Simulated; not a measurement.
# Tl4Sb4S8, a composed functional: a self-consistent calculation at fixed positions

Program: an electronic-structure code (development build), plane waves with its own PAW datasets. The cell is strained, with displaced atoms. It was generated, and needn't be a real material.

## Input

Lengths are in Å, energies in eV and positions fractional. Keys for the starting density, mixing and convergence are left out.

```yaml
crystal:
  lattice:
    - [5.937928, -0.001301, -0.058267]
    - [-1.395914, 5.962861, 0.184121]
    - [-1.78271, -2.404861, 11.00907]
  atoms:
    - { symbol: Tl, position: [0.54499, 0.317058, 0.664474] }
    - { symbol: Tl, position: [0.430387, 0.686923, 0.336298] }
    - { symbol: Tl, position: [0.085025, 0.271093, 0.914109] }
    - { symbol: Tl, position: [0.89863, 0.71645, 0.079082] }
    - { symbol: Sb, position: [0.606029, 0.207269, 0.164009] }
    - { symbol: Sb, position: [0.393894, 0.778947, 0.838801] }
    - { symbol: Sb, position: [0.031948, 0.206739, 0.410278] }
    - { symbol: Sb, position: [0.954445, 0.775725, 0.587841] }
    - { symbol: S, position: [0.413532, 0.830401, 0.102633] }
    - { symbol: S, position: [0.590705, 0.172506, 0.902931] }
    - { symbol: S, position: [0.996367, 0.221372, 0.174206] }
    - { symbol: S, position: [0.003405, 0.775205, 0.825093] }
    - { symbol: S, position: [0.627721, 0.222461, 0.381896] }
    - { symbol: S, position: [0.360415, 0.771959, 0.623001] }
    - { symbol: S, position: [0.996844, 0.828656, 0.363172] }
    - { symbol: S, position: [0.016778, 0.196413, 0.647176] }
kpoints:
  mp_grid: { grid: [3, 3, 2], shift: [0.5, 0.5, 0.5] }
magnetization:
  spin_polarized: false
scf:
  occupations: { method: fermi_dirac }
  lower_state_search: "off"
hamiltonian:
  pseudopotentials: { kind: paw }
  xc: { exchange: slater, correlation: vwn5 }
basis:
  ecutwfc: 420
```

## Result

- Free energy: -76896.8791 eV per cell, -4806.0549 eV per atom (its zero depends on the PAW datasets)
- Energy extrapolated to zero smearing: -76896.8782 eV per cell
- Valence electrons: 160
- k-points at the start of the run: 9
- Spin: not polarised

Electrons near each atom are the smooth valence density's integral over a sphere (radii in Å: Tl 1.40, Sb 1.40, S 1.32). The spheres may overlap, only waves up to 11 Å⁻¹ are summed, and the values aren't ionic charges.

| Atom | Electrons |
|---|---|
| Tl 1 | 11.19 |
| Tl 2 | 11.20 |
| Tl 3 | 11.22 |
| Tl 4 | 11.19 |
| Sb 5 | 13.36 |
| Sb 6 | 13.29 |
| Sb 7 | 13.25 |
| Sb 8 | 13.09 |
| S 9 | 5.38 |
| S 10 | 5.32 |
| S 11 | 5.39 |
| S 12 | 5.39 |
| S 13 | 5.37 |
| S 14 | 5.39 |
| S 15 | 5.41 |
| S 16 | 5.26 |

Long-wave Fourier components of the smooth valence density, as its integral over the cell times exp(-iG·r), in electrons:

| h k l | d, Å | Re | Im |
|---|---|---|---|
| 0 0 1 | 11.055 | -1.54 | 0.42 |
| 0 1 0 | 5.861 | 10.4 | 0.10 |
| 1 0 0 | 5.658 | 6.89 | -0.13 |
| 0 1 -1 | 5.629 | 10.2 | 2.20 |
| 0 0 2 | 5.528 | -3.61 | 0.81 |
| 1 0 -1 | 5.517 | -20.7 | 0.75 |
| 0 1 1 | 4.821 | -8.89 | -2.21 |
| 1 -1 0 | 4.724 | -8.41 | 0.88 |
| 1 0 1 | 4.664 | 2.60 | 1.43 |
| 0 1 -2 | 4.456 | -0.51 | -0.39 |
| 1 0 -2 | 4.435 | 3.39 | 0.66 |
| 1 -1 -1 | 4.379 | -21.1 | -0.94 |
| 1 -1 1 | 4.311 | -7.08 | 2.31 |
| 1 1 -1 | 3.733 | -14.0 | -0.20 |

This state isn't known to be the ground state.
